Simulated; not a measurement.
# Mg2V2O6, r2SCAN: a self-consistent calculation at fixed positions

Program: an electronic-structure code (development build), plane waves with its own PAW datasets. The cell is a known structure type with other elements put in, at an estimated volume. It was generated, and needn't be a real material.

## Input

Lengths are in Å, energies in eV and positions fractional. Keys for the starting density, mixing and convergence are left out.

```yaml
crystal:
  lattice:
    - [2.49641, 4.323906, 0.0]
    - [-2.49641, 4.323906, 0.0]
    - [-2.49641, 1.441299, 4.57659]
  atoms:
    - { symbol: Mg, position: [0.35563, 0.28874, 0.06689] }
    - { symbol: Mg, position: [0.64437, 0.71126, 0.93311] }
    - { symbol: V, position: [0.14496, 0.71008, 0.43488] }
    - { symbol: V, position: [0.85504, 0.28992, 0.56512] }
    - { symbol: O, position: [0.56231, 0.21308, 0.73923] }
    - { symbol: O, position: [0.22461, 0.82308, 0.73923] }
    - { symbol: O, position: [0.95231, 0.48538, 0.73923] }
    - { symbol: O, position: [0.43769, 0.78692, 0.26077] }
    - { symbol: O, position: [0.77539, 0.17692, 0.26077] }
    - { symbol: O, position: [0.04769, 0.51462, 0.26077] }
kpoints:
  mp_grid: { grid: [5, 5, 4], shift: [0.0, 0.5, 0.0] }
magnetization:
  spin_polarized: false
scf:
  occupations: { method: fermi_dirac, width: 0.0181 }
  lower_state_search: "off"
hamiltonian:
  pseudopotentials: { kind: paw }
  xc: r2scan
basis:
  ecutwfc: 500
```

## Result

- Free energy: -13109.8664 eV per cell, -1310.9866 eV per atom (its zero depends on the PAW datasets)
- Energy extrapolated to zero smearing: -13109.8597 eV per cell
- Valence electrons: 82
- k-points at the start of the run: 51
- Spin: not polarised

Electrons near each atom are the smooth valence density's integral over a sphere (radii in Å: Mg 1.40, V 1.40, O 0.95). The spheres may overlap, only waves up to 11 Å⁻¹ are summed, and the values aren't ionic charges.

| Atom | Electrons |
|---|---|
| Mg 1 | 9.71 |
| Mg 2 | 9.71 |
| V 3 | 13.40 |
| V 4 | 13.40 |
| O 5 | 5.81 |
| O 6 | 5.81 |
| O 7 | 5.81 |
| O 8 | 5.81 |
| O 9 | 5.81 |
| O 10 | 5.81 |

Long-wave Fourier components of the smooth valence density, as the integral over the cell of the density times exp(-iG·r), in electrons:

| h k l | d, Å | Re | Im |
|---|---|---|---|
| 0 0 1 | 4.577 | -5.87 | 0.00 |
| 0 1 1 | 4.124 | 4.16 | 0.00 |
| 1 0 0 | 4.124 | 4.16 | 0.00 |
| 1 1 0 | 4.124 | 4.16 | 0.00 |
| 0 1 0 | 3.659 | -11.5 | 0.00 |
| 1 0 -1 | 3.659 | -11.5 | 0.00 |
| 1 1 1 | 3.659 | -11.5 | 0.00 |
| 0 1 2 | 2.688 | -22.6 | 0.00 |
| 1 0 1 | 2.688 | -22.6 | 0.00 |
| 1 1 -1 | 2.688 | -22.6 | 0.00 |
| 1 2 1 | 2.496 | 15.9 | 0.00 |
| 1 -1 -1 | 2.496 | 15.9 | 0.00 |
| 2 1 0 | 2.496 | 15.9 | 0.00 |
| 0 1 -1 | 2.318 | -0.96 | 0.00 |

This state isn't known to be the ground state.
